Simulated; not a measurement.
# In2Hg2, PBE: a self-consistent calculation at fixed positions

Program: an electronic-structure code (development build), plane waves with its own PAW datasets. The cell is strained, with displaced atoms. It was generated, and needn't be a real material.

## Input

Lengths are in Å, energies in eV and positions fractional. Keys for the starting density, mixing and convergence are left out.

```yaml
crystal:
  lattice:
    - [5.331433, 3.075886, 0.004822]
    - [-1.772282, 3.067463, -0.003201]
    - [-1.769784, 1.019389, 4.356387]
  atoms:
    - { symbol: In, position: [0.25736, 0.249732, 0.506946] }
    - { symbol: In, position: [0.757237, 0.699422, 0.523468] }
    - { symbol: Hg, position: [0.011442, 0.008288, 0.016453] }
    - { symbol: Hg, position: [0.468067, 0.551374, 0.990889] }
kpoints:
  mp_grid: { grid: [3, 6, 4], shift: [0.0, 0.5, 0.5] }
magnetization:
  spin_polarized: false
scf:
  occupations: { method: fermi_dirac }
  lower_state_search: "off"
hamiltonian:
  pseudopotentials: { kind: paw }
  xc: pbe
basis:
  ecutwfc: 420
```

## Result

- Free energy: -38822.2043 eV per cell, -9705.5511 eV per atom (its zero depends on the PAW datasets)
- Energy extrapolated to zero smearing: -38822.1706 eV per cell
- Valence electrons: 66
- k-points at the start of the run: 36
- Spin: not polarised

Electrons near each atom are the smooth valence density's integral over a sphere (radii in Å: In 1.40, Hg 1.40). The spheres may overlap, only waves up to 11 Å⁻¹ are summed, and the values aren't ionic charges.

| Atom | Electrons |
|---|---|
| In 1 | 11.48 |
| In 2 | 11.40 |
| Hg 3 | 18.64 |
| Hg 4 | 18.64 |

Long-wave Fourier components of the smooth valence density, as its integral over the cell times exp(-iG·r), in electrons:

| h k l | d, Å | Re | Im |
|---|---|---|---|
| 1 0 0 | 5.994 | 0.30 | -4.75 |
| 0 0 1 | 4.359 | 12.1 | 1.12 |
| 1 0 -1 | 3.983 | 1.11 | -1.62 |
| 0 1 0 | 3.284 | -1.85 | 3.15 |
| 0 1 1 | 3.280 | 2.03 | 1.55 |
| 1 0 1 | 3.196 | -0.57 | -5.52 |
| 2 0 0 | 2.997 | 8.85 | 4.48 |
| 1 1 0 | 2.989 | 9.96 | -4.75 |
| 1 -1 -1 | 2.988 | 8.69 | 8.30 |
| 2 0 -1 | 2.783 | 36.7 | 3.52 |
| 1 -1 0 | 2.782 | 35.3 | 2.79 |
| 1 1 1 | 2.778 | 36.9 | -3.13 |
| 2 -1 -1 | 2.314 | 0.85 | -5.60 |
| 2 1 0 | 2.313 | 1.66 | -2.48 |

This state isn't known to be the ground state.
